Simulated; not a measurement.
# Cl4Os, r2SCAN: a self-consistent calculation at fixed positions

Program: an electronic-structure code (development build), plane waves with its own PAW datasets. The cell is strained, with displaced atoms. It was generated, and needn't be a real material.

## Input

Lengths are in Å, energies in eV and positions fractional. Keys for the starting density, mixing and convergence are left out.

```yaml
crystal:
  lattice:
    - [3.880787, 4.087524, 0.006061]
    - [3.931733, -4.13604, -0.012398]
    - [0.002845, -0.007893, -3.499473]
  atoms:
    - { symbol: Cl, position: [0.192489, 0.80967, 0.510117] }
    - { symbol: Cl, position: [0.80556, 0.180191, 0.49212] }
    - { symbol: Os, position: [0.002702, 0.001158, 0.00235] }
    - { symbol: Cl, position: [0.288378, 0.278988, 0.006944] }
    - { symbol: Cl, position: [0.720867, 0.718195, 0.013947] }
kpoints:
  mp_grid: { grid: [3, 3, 5], shift: [0.0, 0.5, 0.5] }
magnetization:
  spin_polarized: false
scf:
  occupations: { method: cold, width: 0.0467 }
  lower_state_search: "off"
hamiltonian:
  pseudopotentials: { kind: paw }
  xc: r2scan
basis:
  ecutwfc: 500
```

## Result

- Free energy: -15734.1709 eV per cell, -3146.8342 eV per atom (its zero depends on the PAW datasets)
- Energy extrapolated to zero smearing: -15734.1716 eV per cell
- Valence electrons: 44
- k-points at the start of the run: 23
- Spin: not polarised

Electrons near each atom are the smooth valence density's integral over a sphere (radii in Å: Cl 1.28, Os 1.40). The spheres may overlap, only waves up to 11 Å⁻¹ are summed, and the values aren't ionic charges.

| Atom | Electrons |
|---|---|
| Cl 1 | 6.33 |
| Cl 2 | 6.34 |
| Os 3 | 15.15 |
| Cl 4 | 6.29 |
| Cl 5 | 6.29 |

Long-wave Fourier components of the smooth valence density, as its integral over the cell times exp(-iG·r), in electrons:

| h k l | d, Å | Re | Im |
|---|---|---|---|
| 0 1 0 | 5.699 | 15.6 | 0.04 |
| 1 0 0 | 5.629 | 14.8 | -0.13 |
| 1 -1 0 | 4.112 | 14.1 | -0.30 |
| 1 1 0 | 3.906 | 11.6 | 0.24 |
| 0 0 1 | 3.499 | 10.2 | -0.64 |
| 0 1 1 | 2.988 | 4.76 | -0.21 |
| 0 1 -1 | 2.977 | 5.18 | -0.13 |
| 1 0 -1 | 2.974 | 4.63 | -0.11 |
| 1 0 1 | 2.969 | 5.65 | -0.16 |
| 0 2 0 | 2.849 | -1.73 | -0.50 |
| 2 0 0 | 2.814 | -1.99 | 0.00 |
| 1 -1 -1 | 2.671 | 17.6 | 0.13 |
| 1 -1 1 | 2.659 | 17.9 | -0.92 |
| 1 1 1 | 2.608 | -2.92 | -0.03 |

This state isn't known to be the ground state.
